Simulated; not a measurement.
# SrGa4, r2SCAN0: a self-consistent calculation at fixed positions

Program: an electronic-structure code (development build), plane waves with its own PAW datasets. The cell is strained, with displaced atoms. It was generated, and needn't be a real material.

## Input

Lengths are in Å, energies in eV and positions fractional. Keys for the starting density, mixing and convergence are left out.

```yaml
crystal:
  lattice:
    - [-0.03061, 4.266767, 0.175159]
    - [4.524432, -0.03061, 0.119954]
    - [2.102208, 1.90678, -5.084572]
  atoms:
    - { symbol: Sr, position: [0.00211, 0.962838, 0.077089] }
    - { symbol: Ga, position: [0.7813, 0.169381, 0.505562] }
    - { symbol: Ga, position: [0.262929, 0.747728, 0.456849] }
    - { symbol: Ga, position: [0.435508, 0.409945, 0.234575] }
    - { symbol: Ga, position: [0.602911, 0.622316, 0.8012] }
kpoints:
  mp_grid: { grid: [3, 3, 2], shift: [0, 0, 0] }
magnetization:
  spin_polarized: false
scf:
  occupations: { method: fermi_dirac, width: 0.0108 }
hamiltonian:
  pseudopotentials: { kind: paw }
  xc: r2scan0
basis:
  ecutwfc: 500
```

## Result

The hybrid ran on the mesh above. Its free energy and density were then corrected to a 5×4×4 mesh, by adding the change that an r2SCAN run showed between the two meshes.

- Free energy: -18711.8506 eV per cell, -3742.3701 eV per atom (its zero depends on the PAW datasets)
- Valence electrons: 62
- k-points at the start of the run: 10
- Spin: not polarised

Electrons near each atom are the smooth valence density's integral over a sphere (radii in Å: Sr 1.40, Ga 1.40). The spheres may overlap, only waves up to 11 Å⁻¹ are summed, and the values aren't ionic charges.

| Atom | Electrons |
|---|---|
| Sr 1 | 8.18 |
| Ga 2 | 12.11 |
| Ga 3 | 12.15 |
| Ga 4 | 12.42 |
| Ga 5 | 12.18 |

Long-wave Fourier components of the smooth valence density, as the integral over the cell of the density times exp(-iG·r), in electrons:

| h k l | d, Å | Re | Im |
|---|---|---|---|
| 0 0 1 | 5.213 | -11.0 | -6.59 |
| 0 1 0 | 4.232 | -5.41 | 4.52 |
| 0 1 1 | 4.065 | -11.6 | 1.14 |
| 1 0 0 | 4.058 | -10.7 | 1.96 |
| 1 0 1 | 3.832 | -12.5 | 0.44 |
| 1 -1 0 | 3.125 | 6.67 | 5.41 |
| 1 1 1 | 3.072 | 3.75 | -11.6 |
| 0 1 -1 | 2.831 | 4.25 | 1.90 |
| 1 0 -1 | 2.807 | 10.9 | 1.47 |
| 1 1 0 | 2.766 | 27.3 | 1.59 |
| 1 -1 -1 | 2.707 | 24.6 | -6.86 |
| 0 1 2 | 2.684 | 9.58 | -5.67 |
| 1 -1 1 | 2.655 | 18.6 | -6.97 |
| 0 0 2 | 2.607 | 2.64 | 4.05 |

This state isn't known to be the ground state.
